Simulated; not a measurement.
# OsF6P2Tl, r2SCAN: a self-consistent calculation at fixed positions

Program: an electronic-structure code (development build), plane waves with its own PAW datasets. The cell is a known structure type with other elements put in, then strained and with its atoms displaced. It was generated, and needn't be a real material.

## Input

Lengths are in Å, energies in eV and positions fractional. Keys for the starting density, mixing and convergence are left out.

```yaml
crystal:
  lattice:
    - [0.061359, 4.084931, 4.222918]
    - [4.017479, 0.035925, 4.248352]
    - [3.964502, 4.057389, 0.088902]
  atoms:
    - { symbol: Os, position: [0.020204, 0.989154, 0.989141] }
    - { symbol: F, position: [0.793272, 0.198904, 0.216918] }
    - { symbol: F, position: [0.237025, 0.762192, 0.216559] }
    - { symbol: F, position: [0.208939, 0.797573, 0.785614] }
    - { symbol: F, position: [0.80055, 0.187439, 0.800286] }
    - { symbol: F, position: [0.2255, 0.190684, 0.786164] }
    - { symbol: F, position: [0.786314, 0.782718, 0.218327] }
    - { symbol: P, position: [0.253494, 0.237792, 0.246541] }
    - { symbol: P, position: [0.746204, 0.750293, 0.760848] }
    - { symbol: Tl, position: [0.468269, 0.517911, 0.514193] }
kpoints:
  mp_grid: { grid: [4, 4, 4], shift: [0.5, 0.0, 0.5] }
magnetization:
  spin_polarized: false
scf:
  occupations: { method: gaussian, width: 0.0622 }
  lower_state_search: "off"
hamiltonian:
  pseudopotentials: { kind: paw }
  xc: r2scan
basis:
  ecutwfc: 500
```

## Result

- Free energy: -29214.0662 eV per cell, -2921.4066 eV per atom (its zero depends on the PAW datasets)
- Energy extrapolated to zero smearing: -29214.0549 eV per cell
- Valence electrons: 81
- k-points at the start of the run: 32
- Spin: not polarised

Electrons near each atom are the smooth valence density's integral over a sphere (radii in Å: Os 1.40, F 0.96, P 1.39, Tl 1.40). The spheres may overlap, only waves up to 11 Å⁻¹ are summed, and the values aren't ionic charges.

| Atom | Electrons |
|---|---|
| Os 1 | 19.06 |
| F 2 | 6.91 |
| F 3 | 6.89 |
| F 4 | 7.19 |
| F 5 | 6.99 |
| F 6 | 6.94 |
| F 7 | 6.81 |
| P 8 | 3.85 |
| P 9 | 3.85 |
| Tl 10 | 11.33 |

Long-wave Fourier components of the smooth valence density, as its integral over the cell times exp(-iG·r), in electrons:

| h k l | d, Å | Re | Im |
|---|---|---|---|
| 1 1 1 | 4.764 | 11.4 | 0.17 |
| 0 1 0 | 4.710 | 13.0 | 2.69 |
| 1 0 0 | 4.670 | 10.5 | -3.77 |
| 0 0 1 | 4.630 | 11.3 | 1.36 |
| 1 1 0 | 4.189 | 28.3 | -0.02 |
| 1 0 1 | 4.053 | 28.0 | 1.44 |
| 0 1 1 | 3.959 | 27.8 | 1.69 |
| 2 1 1 | 2.936 | 9.76 | 1.53 |
| 1 2 1 | 2.919 | 11.0 | 0.49 |
| 0 1 -1 | 2.891 | 10.4 | -2.58 |
| 1 0 -1 | 2.838 | 8.95 | -0.15 |
| 1 1 2 | 2.835 | 9.75 | 0.87 |
| 1 -1 0 | 2.830 | 9.80 | 1.73 |
| 2 2 1 | 2.537 | 0.08 | -1.40 |

This state isn't known to be the ground state.
